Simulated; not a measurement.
# F6Rb2Br, PBE: a self-consistent calculation at fixed positions

Program: an electronic-structure code (development build), plane waves with its own PAW datasets. The cell is a slab in vacuum. It was generated, and needn't be a real material.

## Input

Lengths are in Å, energies in eV and positions fractional. Keys for the starting density, mixing and convergence are left out.

```yaml
crystal:
  lattice:
    - [7.158083, 0.0, 0.0]
    - [3.444847, -7.24727, 0.0]
    - [0.0, 0.0, 19.77295396]
  atoms:
    - { symbol: F, position: [0.748102, 0.279613, 0.44931947] }
    - { symbol: F, position: [0.902697, 0.961717, 0.52433521] }
    - { symbol: F, position: [0.150644, 0.117501, 0.488992] }
    - { symbol: Rb, position: [0.311407, 0.35956, 0.42988013] }
    - { symbol: Rb, position: [0.558566, 0.887187, 0.53834728] }
    - { symbol: F, position: [0.315175, 0.717579, 0.46207942] }
    - { symbol: F, position: [0.925587, 0.51625, 0.5094174] }
    - { symbol: F, position: [0.50086, 0.277448, 0.56544703] }
    - { symbol: Br, position: [0.873956, 0.269151, 0.57011987] }
kpoints:
  mp_grid: { grid: [3, 3, 1], shift: [0.5, 0.0, 0.0] }
magnetization:
  spin_polarized: false
scf:
  occupations: { method: fermi_dirac }
  lower_state_search: "off"
hamiltonian:
  pseudopotentials: { kind: paw }
  xc: pbe
efield:
  axis: 3
  dipole_correction: true
basis:
  ecutwfc: 420
```

## Result

- Free energy: -14159.8371 eV per cell, -1573.3152 eV per atom (its zero depends on the PAW datasets)
- Energy extrapolated to zero smearing: -14159.5515 eV per cell
- Valence electrons: 67
- k-points at the start of the run: 5
- Spin: not polarised

Electrons near each atom are the smooth valence density's integral over a sphere (radii in Å: F 0.96, Rb 1.40, Br 1.40). The spheres may overlap, only waves up to 11 Å⁻¹ are summed, and the values aren't ionic charges.

| Atom | Electrons |
|---|---|
| F 1 | 6.44 |
| F 2 | 6.44 |
| F 3 | 6.48 |
| Rb 4 | 7.43 |
| Rb 5 | 7.43 |
| F 6 | 6.45 |
| F 7 | 6.48 |
| F 8 | 6.49 |
| Br 9 | 5.42 |

Long-wave Fourier components of the smooth valence density, as its integral over the cell times exp(-iG·r), in electrons:

| h k l | d, Å | Re | Im |
|---|---|---|---|
| 0 0 1 | 19.773 | -63.3 | 1.19 |
| 0 0 2 | 9.886 | 53.3 | -2.03 |
| 0 1 0 | 7.247 | 1.26 | -15.5 |
| 0 1 1 | 6.805 | -1.29 | 17.2 |
| 0 1 -1 | 6.805 | -2.14 | 10.2 |
| 0 0 3 | 6.591 | -39.4 | 2.31 |
| 1 0 0 | 6.465 | 0.39 | 1.75 |
| 1 1 0 | 6.371 | 5.20 | -0.20 |
| 1 0 1 | 6.145 | -6.51 | -1.71 |
| 1 0 -1 | 6.145 | 4.37 | -1.71 |
| 1 1 1 | 6.064 | -4.35 | -0.81 |
| 1 1 -1 | 6.064 | -5.11 | 2.42 |
| 0 1 2 | 5.845 | 2.34 | -15.2 |
| 0 1 -2 | 5.845 | 3.46 | -2.53 |

This state isn't known to be the ground state.
